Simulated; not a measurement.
# C2HgN2S2Se, a composed functional: a self-consistent calculation at fixed positions

Program: an electronic-structure code (development build), plane waves with its own PAW datasets. The cell is a crystal's, with a point defect. It was generated, and needn't be a real material.

## Input

Lengths are in Å, energies in eV and positions fractional. Keys for the starting density, mixing and convergence are left out.

```yaml
crystal:
  lattice:
    - [0.024107, 4.318116, -0.002721]
    - [5.809051, -2.126619, 0.005407]
    - [0.629004, 0.007845, -6.86266]
  atoms:
    - { symbol: C, position: [0.26821, 0.515175, 0.783258] }
    - { symbol: C, position: [0.720983, 0.46639, 0.243464] }
    - { symbol: Hg, position: [0.004441, 0.011241, 0.995678] }
    - { symbol: "N", position: [0.349225, 0.725713, 0.836304] }
    - { symbol: "N", position: [0.663425, 0.288496, 0.164275] }
    - { symbol: S, position: [0.095578, 0.257488, 0.668213] }
    - { symbol: S, position: [0.882043, 0.765764, 0.324316] }
    - { symbol: Se, position: [0.617269, 0.002429, 0.492162] }
kpoints:
  mp_grid: { grid: [5, 3, 3], shift: [0.0, 0.0, 0.5] }
magnetization:
  spin_polarized: false
scf:
  occupations: { method: fermi_dirac }
  lower_state_search: "off"
hamiltonian:
  pseudopotentials: { kind: paw }
  xc: { exchange: { pbe: 0.4, b88: 0.6 }, correlation: pbe }
basis:
  ecutwfc: 420
```

## Result

- Free energy: -22387.9696 eV per cell, -2798.4962 eV per atom (its zero depends on the PAW datasets)
- Energy extrapolated to zero smearing: -22387.9148 eV per cell
- Valence electrons: 66
- k-points at the start of the run: 23
- Spin: not polarised

Electrons near each atom are the smooth valence density's integral over a sphere (radii in Å: C 1.06, Hg 1.40, N 1.02, S 1.32, Se 1.40). The spheres may overlap, only waves up to 11 Å⁻¹ are summed, and the values aren't ionic charges.

| Atom | Electrons |
|---|---|
| C 1 | 4.21 |
| C 2 | 4.41 |
| Hg 3 | 18.42 |
| N 4 | 4.90 |
| N 5 | 5.10 |
| S 6 | 5.43 |
| S 7 | 5.26 |
| Se 8 | 14.76 |

Long-wave Fourier components of the smooth valence density, as its integral over the cell times exp(-iG·r), in electrons:

| h k l | d, Å | Re | Im |
|---|---|---|---|
| 0 0 1 | 6.863 | 4.28 | -0.36 |
| 0 1 0 | 5.797 | 23.3 | -1.75 |
| 0 1 1 | 4.641 | 0.18 | -1.11 |
| 0 1 -1 | 4.243 | 1.85 | -0.22 |
| 1 0 0 | 4.061 | 6.28 | 8.60 |
| 1 -1 0 | 4.032 | 4.52 | 9.67 |
| 1 0 1 | 3.546 | 32.5 | -7.76 |
| 1 -1 -1 | 3.523 | 31.7 | -7.49 |
| 1 0 -1 | 3.446 | 4.01 | -9.60 |
| 0 0 2 | 3.432 | 13.7 | 2.54 |
| 1 -1 1 | 3.431 | 4.88 | -6.75 |
| 0 1 2 | 3.078 | 18.1 | 0.70 |
| 0 2 0 | 2.898 | 15.9 | -0.28 |
| 1 1 0 | 2.896 | 8.71 | 5.61 |

This state isn't known to be the ground state.
